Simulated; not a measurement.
# Bi2Gd6Ni, PBE: a self-consistent calculation at fixed positions

Program: an electronic-structure code (development build), plane waves with its own PAW datasets. The cell is a crystal's, with a point defect. It was generated, and needn't be a real material.

## Input

Lengths are in Å, energies in eV and positions fractional. Keys for the starting density, mixing and convergence are left out.

```yaml
crystal:
  lattice:
    - [4.313438, 7.186996, -0.14196]
    - [-4.164651, 7.101094, -0.085623]
    - [-0.028564, -0.066621, 4.21368]
  atoms:
    - { symbol: Bi, position: [0.327873, 0.338248, 0.4889] }
    - { symbol: Bi, position: [0.668309, 0.649695, 0.486466] }
    - { symbol: Gd, position: [0.234938, 0.764704, 0.485718] }
    - { symbol: Gd, position: [0.764964, 0.990288, 0.511812] }
    - { symbol: Gd, position: [0.003401, 0.232678, 0.520473] }
    - { symbol: Gd, position: [0.604629, 0.394695, 0.008949] }
    - { symbol: Gd, position: [0.397312, 0.007291, 0.021974] }
    - { symbol: Gd, position: [0.997238, 0.604968, 0.996774] }
    - { symbol: Ni, position: [0.992547, 0.004434, 0.005644] }
kpoints:
  mp_grid: { grid: [3, 3, 4], shift: [0.5, 0.0, 0.0] }
magnetization:
  spin_polarized: false
scf:
  occupations: { method: fermi_dirac }
  lower_state_search: "off"
hamiltonian:
  pseudopotentials: { kind: paw }
  xc: pbe
basis:
  ecutwfc: 420
```

## Result

- Free energy: -86589.0898 eV per cell, -9621.0100 eV per atom (its zero depends on the PAW datasets)
- Energy extrapolated to zero smearing: -86586.6248 eV per cell
- Valence electrons: 156
- k-points at the start of the run: 19
- Spin: not polarised

Electrons near each atom are the smooth valence density's integral over a sphere (radii in Å: Bi 1.40, Gd 1.40, Ni 1.38). The spheres may overlap, only waves up to 11 Å⁻¹ are summed, and the values aren't ionic charges.

| Atom | Electrons |
|---|---|
| Bi 1 | 13.05 |
| Bi 2 | 13.05 |
| Gd 3 | 15.90 |
| Gd 4 | 15.91 |
| Gd 5 | 15.92 |
| Gd 6 | 15.86 |
| Gd 7 | 15.84 |
| Gd 8 | 15.86 |
| Ni 9 | 17.54 |

Long-wave Fourier components of the smooth valence density, as its integral over the cell times exp(-iG·r), in electrons:

| h k l | d, Å | Re | Im |
|---|---|---|---|
| 1 0 0 | 7.354 | 14.0 | 0.74 |
| 0 1 0 | 7.225 | 12.3 | -0.80 |
| 1 1 0 | 7.140 | 12.9 | 0.43 |
| 1 -1 0 | 4.238 | 10.2 | -5.26 |
| 0 0 1 | 4.212 | -5.64 | -3.03 |
| 2 1 0 | 4.187 | 8.72 | 5.98 |
| 1 2 0 | 4.115 | 6.18 | -2.35 |
| 1 0 -1 | 3.699 | 4.94 | -2.44 |
| 1 1 -1 | 3.679 | 3.04 | 1.39 |
| 2 0 0 | 3.677 | 11.3 | 0.95 |
| 0 1 -1 | 3.647 | 1.76 | -1.34 |
| 0 1 1 | 3.631 | 5.75 | -1.45 |
| 0 2 0 | 3.612 | 14.0 | -1.39 |
| 1 0 1 | 3.612 | 0.15 | 5.30 |

This state isn't known to be the ground state.
